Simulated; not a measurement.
# K2OsCl6, r2SCAN: a self-consistent calculation at fixed positions

Program: an electronic-structure code (development build), plane waves with its own PAW datasets. The cell matches entry 1011311 of the Crystallography Open Database, at 1.033 times its volume per atom.

## Input

Lengths are in Å, energies in eV and positions fractional. Keys for the starting density, mixing and convergence are left out.

```yaml
crystal:
  lattice:
    - [0.0, 4.916795, 4.916795]
    - [4.916795, 0.0, 4.916795]
    - [4.916795, 4.916795, 0.0]
  atoms:
    - { symbol: K, position: [0.25, 0.25, 0.25] }
    - { symbol: K, position: [0.75, 0.75, 0.75] }
    - { symbol: Os, position: [0.0, 0.0, 0.0] }
    - { symbol: Cl, position: [0.757, 0.243, 0.243] }
    - { symbol: Cl, position: [0.243, 0.757, 0.243] }
    - { symbol: Cl, position: [0.243, 0.757, 0.757] }
    - { symbol: Cl, position: [0.757, 0.243, 0.757] }
    - { symbol: Cl, position: [0.243, 0.243, 0.757] }
    - { symbol: Cl, position: [0.757, 0.757, 0.243] }
kpoints:
  mp_grid: { grid: [3, 3, 3], shift: [0.0, 0.0, 0.0] }
magnetization:
  spin_polarized: false
scf:
  occupations: { method: tetrahedron }
  lower_state_search: "off"
hamiltonian:
  pseudopotentials: { kind: paw }
  xc: r2scan
basis:
  ecutwfc: 500
```

## Result

- Free energy: -20995.8104 eV per cell, -2332.8678 eV per atom (its zero depends on the PAW datasets)
- Valence electrons: 76
- k-points at the start of the run: 4
- Spin: not polarised

Electrons near each atom are the smooth valence density's integral over a sphere (radii in Å: K 1.40, Os 1.40, Cl 1.28). The spheres may overlap, only waves up to 11 Å⁻¹ are summed, and the values aren't ionic charges.

| Atom | Electrons |
|---|---|
| K 1 | 7.78 |
| K 2 | 7.78 |
| Os 3 | 14.68 |
| Cl 4 | 6.22 |
| Cl 5 | 6.22 |
| Cl 6 | 6.22 |
| Cl 7 | 6.22 |
| Cl 8 | 6.22 |
| Cl 9 | 6.22 |

Long-wave Fourier components of the smooth valence density, as its integral over the cell times exp(-iG·r), in electrons:

| h k l | d, Å | Re | Im |
|---|---|---|---|
| 0 0 1 | 5.677 | 14.8 | 0.00 |
| 0 1 0 | 5.677 | 14.8 | 0.00 |
| 1 0 0 | 5.677 | 14.8 | 0.00 |
| 1 1 1 | 5.677 | 14.8 | 0.00 |
| 0 1 1 | 4.917 | 9.69 | 0.00 |
| 1 0 1 | 4.917 | 9.69 | 0.00 |
| 1 1 0 | 4.917 | 9.69 | 0.00 |
| 1 2 1 | 3.477 | 13.1 | 0.00 |
| 2 1 1 | 3.477 | 13.1 | 0.00 |
| 0 1 -1 | 3.477 | 13.1 | 0.00 |
| 1 0 -1 | 3.477 | 13.1 | 0.00 |
| 1 1 2 | 3.477 | 13.1 | 0.00 |
| 1 -1 0 | 3.477 | 13.1 | 0.00 |
| 0 1 2 | 2.965 | 8.56 | 0.00 |

This state isn't known to be the ground state.
